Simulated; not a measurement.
# K2Al2Si2O8, a composed functional: a self-consistent calculation at fixed positions

Program: an electronic-structure code (development build), plane waves with its own PAW datasets. The cell is disordered. It was generated, and needn't be a real material.

## Input

Lengths are in Å, energies in eV and positions fractional. Keys for the starting density, mixing and convergence are left out.

```yaml
crystal:
  lattice:
    - [6.29827, -0.255433, 0.446696]
    - [-0.078652, 5.84184, -0.778504]
    - [-0.358479, 0.894124, 5.541906]
  atoms:
    - { symbol: K, position: [0.137769, 0.371112, 0.920835] }
    - { symbol: K, position: [0.320209, 0.023103, 0.434702] }
    - { symbol: Al, position: [0.633927, 0.78674, 0.091091] }
    - { symbol: Al, position: [0.781711, 0.139696, 0.612174] }
    - { symbol: Si, position: [0.234807, 0.521877, 0.416493] }
    - { symbol: Si, position: [0.611806, 0.455608, 0.384473] }
    - { symbol: O, position: [0.710398, 0.50546, 0.748238] }
    - { symbol: O, position: [0.99489, 0.797386, 0.04792] }
    - { symbol: O, position: [0.323512, 0.816673, 0.899651] }
    - { symbol: O, position: [0.472792, 0.093607, 0.972296] }
    - { symbol: O, position: [0.90556, 0.834764, 0.448699] }
    - { symbol: O, position: [0.918886, 0.093892, 0.253555] }
    - { symbol: O, position: [0.924377, 0.573596, 0.278465] }
    - { symbol: O, position: [0.83804, 0.79746, 0.768382] }
kpoints:
  mp_grid: { grid: [3, 3, 3], shift: [0.5, 0.5, 0.0] }
magnetization:
  spin_polarized: false
scf:
  occupations: { method: gaussian, width: 0.0474 }
  lower_state_search: "off"
hamiltonian:
  pseudopotentials: { kind: paw }
  xc: { exchange: rpbe, correlation: pbe }
basis:
  ecutwfc: 420
```

## Result

- Free energy: -9973.0292 eV per cell, -712.3592 eV per atom (its zero depends on the PAW datasets)
- Energy extrapolated to zero smearing: -9973.0262 eV per cell
- Valence electrons: 80
- k-points at the start of the run: 14
- Spin: not polarised

Electrons near each atom are the smooth valence density's integral over a sphere (radii in Å: K 1.40, Al 1.40, Si 1.40, O 0.95). The spheres may overlap, only waves up to 11 Å⁻¹ are summed, and the values aren't ionic charges.

| Atom | Electrons |
|---|---|
| K 1 | 7.91 |
| K 2 | 7.95 |
| Al 3 | 1.83 |
| Al 4 | 1.85 |
| Si 5 | 2.98 |
| Si 6 | 3.24 |
| O 7 | 5.42 |
| O 8 | 5.33 |
| O 9 | 5.35 |
| O 10 | 5.38 |
| O 11 | 5.38 |
| O 12 | 5.39 |
| O 13 | 5.47 |
| O 14 | 5.40 |

Long-wave Fourier components of the smooth valence density, as the integral over the cell of the density times exp(-iG·r), in electrons:

| h k l | d, Å | Re | Im |
|---|---|---|---|
| 1 0 0 | 6.307 | 12.3 | 2.42 |
| 0 1 0 | 5.880 | 5.39 | 10.3 |
| 0 0 1 | 5.623 | 5.03 | -1.51 |
| 1 -1 0 | 4.442 | 2.42 | -13.9 |
| 1 0 1 | 4.200 | -1.22 | -13.7 |
| 1 0 -1 | 4.194 | 0.83 | 2.58 |
| 1 1 0 | 4.172 | -10.4 | 2.56 |
| 0 1 1 | 4.122 | -3.52 | -4.65 |
| 0 1 -1 | 4.008 | 1.50 | 5.07 |
| 1 -1 -1 | 3.521 | -6.40 | 3.67 |
| 1 -1 1 | 3.452 | -6.58 | 5.87 |
| 1 1 1 | 3.385 | -0.94 | -0.40 |
| 1 1 -1 | 3.317 | -7.03 | 5.54 |
| 2 0 0 | 3.153 | 1.16 | 16.1 |

This state isn't known to be the ground state.
